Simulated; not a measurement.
# Cr2F6, r2SCAN +U: a self-consistent calculation at fixed positions

Program: an electronic-structure code (development build), plane waves with its own PAW datasets. The cell matches entry 2102657 of the Crystallography Open Database, at 1.041 times its volume per atom.

## Input

Lengths are in Å, energies in eV and positions fractional. Keys for the starting density, mixing and convergence are left out.

```yaml
crystal:
  lattice:
    - [2.36364125, 1.36464692, 4.4570898]
    - [-2.36364125, 1.36464692, 4.4570898]
    - [0.0, -2.72929385, 4.4570898]
  atoms:
    - { symbol: Cr, position: [0.0, 0.0, 0.0], spin: 3.0 }
    - { symbol: Cr, position: [0.5, 0.5, 0.5], spin: 3.0 }
    - { symbol: F, position: [0.908, 0.592, 0.25] }
    - { symbol: F, position: [0.25, 0.908, 0.592] }
    - { symbol: F, position: [0.592, 0.25, 0.908] }
    - { symbol: F, position: [0.092, 0.408, 0.75] }
    - { symbol: F, position: [0.75, 0.092, 0.408] }
    - { symbol: F, position: [0.408, 0.75, 0.092] }
kpoints:
  mp_grid: { grid: [5, 5, 5], shift: [0.0, 0.0, 0.0] }
magnetization:
  spin_polarized: true
scf:
  occupations: { method: fermi_dirac }
hamiltonian:
  pseudopotentials: { kind: paw }
  xc: r2scan
  hubbard:
    projectors: all-electron-ortho-atomic
    sites: [{ species: Cr, l: d, u_eff: 2.01 }]
basis:
  ecutwfc: 500
```

## Result

- Free energy: -11629.3127 eV per cell, -1453.6641 eV per atom (its zero depends on the PAW datasets)
- Energy extrapolated to zero smearing: -11629.3127 eV per cell
- Valence electrons: 70
- k-points at the start of the run: 19
- Spin: collinear
- Total spin moment of the cell: about 6.0 μB

Electrons near each atom are the smooth valence density's integral over a sphere (radii in Å: Cr 1.40, F 0.96). The spheres may overlap, only waves up to 11 Å⁻¹ are summed, and the values aren't ionic charges. The spin moments are the program's own, from other spheres that don't overlap.

| Atom | Electrons | Spin moment, μB |
|---|---|---|
| Cr 1 | 14.13 | 2.43 |
| Cr 2 | 14.13 | 2.43 |
| F 3 | 6.79 | 0.02 |
| F 4 | 6.79 | 0.02 |
| F 5 | 6.79 | 0.02 |
| F 6 | 6.79 | 0.02 |
| F 7 | 6.79 | 0.02 |
| F 8 | 6.79 | 0.02 |

Long-wave Fourier components of the smooth valence density, as its integral over the cell times exp(-iG·r), in electrons:

| h k l | d, Å | Re | Im |
|---|---|---|---|
| 0 1 1 | 3.491 | 20.9 | 0.00 |
| 1 1 0 | 3.491 | 20.9 | 0.00 |
| 1 0 1 | 3.491 | 20.9 | 0.00 |
| 1 2 1 | 2.589 | 15.6 | 0.00 |
| 1 1 2 | 2.589 | 15.6 | 0.00 |
| 2 1 1 | 2.589 | 15.6 | 0.00 |
| 1 0 -1 | 2.364 | 1.49 | 0.00 |
| 1 -1 0 | 2.364 | 1.49 | 0.00 |
| 0 1 -1 | 2.364 | 1.49 | 0.00 |
| 2 2 2 | 2.228 | -12.0 | 0.00 |
| 0 2 1 | 2.088 | -21.7 | 0.00 |
| 1 2 0 | 2.088 | 21.7 | 0.00 |
| 0 1 2 | 2.088 | 21.7 | 0.00 |
| 1 0 2 | 2.088 | -21.7 | 0.00 |

This state isn't known to be the ground state.
